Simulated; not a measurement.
# Se4Cu2Cr2, PBEsol: a self-consistent calculation at fixed positions

Program: an electronic-structure code (development build), plane waves with its own PAW datasets. The cell is a known structure type with other elements put in, at an estimated volume. It was generated, and needn't be a real material.

## Input

Lengths are in Å, energies in eV and positions fractional. Keys for the starting density, mixing and convergence are left out.

```yaml
crystal:
  lattice:
    - [0.0, 5.612999, 0.0]
    - [5.612999, 0.0, 0.0]
    - [2.806499, 2.806499, -5.45711]
  atoms:
    - { symbol: Se, position: [0.375, 0.385, 0.75] }
    - { symbol: Se, position: [0.615, 0.125, 0.25] }
    - { symbol: Se, position: [0.875, 0.865, 0.75] }
    - { symbol: Se, position: [0.135, 0.625, 0.25] }
    - { symbol: Cu, position: [0.0, 0.0, 0.0], spin: 1, spin_axis: [0.32224, 0.70962, -0.62658] }
    - { symbol: Cu, position: [0.75, 0.25, 0.5], spin: 1, spin_axis: [-0.4554, 0.09207, 0.88551] }
    - { symbol: Cr, position: [0.5, 0.5, 0.0], spin: 3, spin_axis: [0.32224, 0.70962, -0.62658] }
    - { symbol: Cr, position: [0.25, 0.75, 0.5], spin: 3, spin_axis: [-0.4554, 0.09207, 0.88551] }
kpoints:
  mp_grid: { grid: [4, 4, 4], shift: [0.0, 0.0, 0.0] }
magnetization:
  noncollinear: true
  spin_orbit: false
scf:
  occupations: { method: fermi_dirac }
hamiltonian:
  pseudopotentials: { kind: paw }
  xc: pbesol
basis:
  ecutwfc: 420
```

## Result

- Free energy: -41573.9934 eV per cell, -5196.7492 eV per atom (its zero depends on the PAW datasets)
- Energy extrapolated to zero smearing: -41573.9295 eV per cell
- Valence electrons: 130
- k-points at the start of the run: 13
- Spin: spinor wavefunctions
- Total spin moment of the cell: about (-0.9, 5.6, 1.8) μB

Electrons near each atom are the smooth valence density's integral over a sphere (radii in Å: Se 1.40, Cu 1.40, Cr 1.40). The spheres may overlap, only waves up to 11 Å⁻¹ are summed, and the values aren't ionic charges. The spin moments are the program's own, under a smooth weight round each atom that overlaps its neighbours', so an atom can show some of a neighbour's spin and they needn't add up to the total.

| Atom | Electrons | Spin moment (x, y, z), μB |
|---|---|---|
| Se 1 | 15.18 | 0.00, -0.02, -0.01 |
| Se 2 | 15.18 | 0.00, -0.02, -0.01 |
| Se 3 | 15.18 | 0.00, -0.02, -0.01 |
| Se 4 | 15.18 | 0.00, -0.02, -0.01 |
| Cu 5 | 18.49 | 0.01, -0.06, -0.02 |
| Cu 6 | 18.49 | 0.01, -0.06, -0.02 |
| Cr 7 | 13.37 | -0.42, 2.55, 0.82 |
| Cr 8 | 13.37 | -0.42, 2.54, 0.82 |

Long-wave Fourier components of the smooth valence density, as its integral over the cell times exp(-iG·r), in electrons:

| h k l | d, Å | Re | Im |
|---|---|---|---|
| 0 1 0 | 4.992 | 4.02 | -4.02 |
| 0 1 1 | 4.992 | 4.02 | 4.02 |
| 1 0 0 | 4.992 | 4.02 | 4.02 |
| 1 0 1 | 4.992 | 4.02 | -4.02 |
| 1 1 0 | 3.210 | 49.4 | 45.3 |
| 1 1 2 | 3.210 | 49.4 | -45.3 |
| 1 -1 1 | 3.210 | 49.4 | 45.3 |
| 1 -1 -1 | 3.210 | 49.4 | -45.3 |
| 0 1 2 | 3.053 | 6.21 | -6.21 |
| 0 1 -1 | 3.053 | 6.21 | 6.21 |
| 1 0 2 | 3.053 | 6.21 | 6.21 |
| 1 0 -1 | 3.053 | 6.21 | -6.21 |
| 0 2 1 | 2.807 | 4.68 | 0.00 |
| 2 0 1 | 2.807 | 4.68 | 0.00 |

This state isn't known to be the ground state.
